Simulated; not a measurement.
# Cu6Sc6O12, PBE +U: a self-consistent calculation at fixed positions

Program: an electronic-structure code (development build), plane waves with its own PAW datasets. The cell is a slab in vacuum. It was generated, and needn't be a real material.

## Input

Lengths are in Å, energies in eV and positions fractional. Keys for the starting density, mixing and convergence are left out.

```yaml
crystal:
  lattice:
    - [11.341404, 0.0, 0.0]
    - [-0.105414, -3.258667, 0.0]
    - [0.0, 0.0, 24.34538271]
  atoms:
    - { symbol: Cu, position: [0.248574, 0.430773, 0.34914218], spin: 1.0 }
    - { symbol: Cu, position: [0.23226, 0.938639, 0.46202643], spin: 1.0 }
    - { symbol: Cu, position: [0.214692, 0.496753, 0.5756007], spin: 1.0 }
    - { symbol: Cu, position: [0.740245, 0.940861, 0.38669413], spin: 1.0 }
    - { symbol: Cu, position: [0.727335, 0.460217, 0.50023984], spin: 1.0 }
    - { symbol: Cu, position: [0.709708, 0.992265, 0.61278337], spin: 1.0 }
    - { symbol: Sc, position: [0.987563, 0.443241, 0.42503411] }
    - { symbol: Sc, position: [0.970607, 0.982028, 0.53852939] }
    - { symbol: Sc, position: [0.955067, 0.508648, 0.65085782] }
    - { symbol: Sc, position: [0.482361, 0.440367, 0.42599157] }
    - { symbol: Sc, position: [0.471183, 0.971856, 0.53879492] }
    - { symbol: Sc, position: [0.454413, 0.509868, 0.65083974] }
    - { symbol: O, position: [0.089639, 0.429692, 0.35039087] }
    - { symbol: O, position: [0.070504, 0.948227, 0.46204357] }
    - { symbol: O, position: [0.054589, 0.489106, 0.57593857] }
    - { symbol: O, position: [0.581084, 0.931271, 0.38748502] }
    - { symbol: O, position: [0.567129, 0.471182, 0.49973637] }
    - { symbol: O, position: [0.552685, 0.993561, 0.6131003] }
    - { symbol: O, position: [0.406772, 0.425672, 0.3496171] }
    - { symbol: O, position: [0.389556, 0.943531, 0.46354256] }
    - { symbol: O, position: [0.374907, 0.480919, 0.57653626] }
    - { symbol: O, position: [0.902659, 0.948827, 0.38714906] }
    - { symbol: O, position: [0.885889, 0.471745, 0.50020367] }
    - { symbol: O, position: [0.870023, 0.002195, 0.61371798] }
kpoints:
  mp_grid: { grid: [2, 6, 1], shift: [0.5, 0.0, 0.0] }
magnetization:
  spin_polarized: true
scf:
  occupations: { method: fermi_dirac }
hamiltonian:
  pseudopotentials: { kind: paw }
  xc: pbe
  hubbard:
    sites: [{ species: Cu, l: d, u_eff: 5.98 }]
    projectors: all-electron-ortho-atomic
efield:
  axis: 3
  dipole_correction: true
basis:
  ecutwfc: 420
```

## Result

- Free energy: -59381.6168 eV per cell, -2474.2340 eV per atom (its zero depends on the PAW datasets)
- Energy extrapolated to zero smearing: -59381.4994 eV per cell
- Valence electrons: 252
- k-points at the start of the run: 6
- Spin: collinear

Electrons near each atom are the smooth valence density's integral over a sphere (radii in Å: Cu 1.40, Sc 1.40, O 0.95). The spheres may overlap, only waves up to 11 Å⁻¹ are summed, and the values aren't ionic charges. The spin moments are the program's own, from other spheres that don't overlap.

| Atom | Electrons | Spin moment, μB |
|---|---|---|
| Cu 1 | 19.09 | 0.30 |
| Cu 2 | 19.15 | 0.00 |
| Cu 3 | 19.08 | 0.00 |
| Cu 4 | 18.99 | 0.18 |
| Cu 5 | 19.15 | 0.00 |
| Cu 6 | 19.18 | 0.00 |
| Sc 7 | 10.00 | -0.01 |
| Sc 8 | 10.00 | 0.00 |
| Sc 9 | 9.63 | -0.23 |
| Sc 10 | 10.01 | -0.01 |
| Sc 11 | 10.03 | 0.00 |
| Sc 12 | 9.66 | -0.22 |
| O 13 | 5.45 | 0.63 |
| O 14 | 5.76 | 0.00 |
| O 15 | 5.77 | 0.00 |
| O 16 | 5.59 | 0.26 |
| O 17 | 5.76 | 0.00 |
| O 18 | 5.77 | -0.02 |
| O 19 | 5.49 | 0.55 |
| O 20 | 5.79 | 0.00 |
| O 21 | 5.76 | 0.00 |
| O 22 | 5.64 | 0.18 |
| O 23 | 5.77 | 0.00 |
| O 24 | 5.75 | -0.01 |

Long-wave Fourier components of the smooth valence density, as its integral over the cell times exp(-iG·r), in electrons:

| h k l | d, Å | Re | Im |
|---|---|---|---|
| 0 0 1 | 24.345 | -206 | -5.19 |
| 0 0 2 | 12.173 | 98.9 | 5.30 |
| 1 0 0 | 11.335 | -2.59 | -0.69 |
| 1 0 1 | 10.276 | -12.9 | -2.83 |
| 1 0 -1 | 10.276 | 16.1 | 0.20 |
| 1 0 2 | 8.296 | 15.3 | 5.58 |
| 1 0 -2 | 8.296 | -13.8 | 1.69 |
| 0 0 3 | 8.115 | 4.25 | 0.73 |
| 1 0 3 | 6.598 | -2.44 | -1.09 |
| 1 0 -3 | 6.598 | -3.27 | 0.56 |
| 0 0 4 | 6.086 | -51.6 | -7.84 |
| 2 0 0 | 5.668 | -22.7 | -0.26 |
| 2 0 1 | 5.520 | 15.7 | 19.3 |
| 2 0 -1 | 5.520 | 22.1 | -14.7 |

This state isn't known to be the ground state.
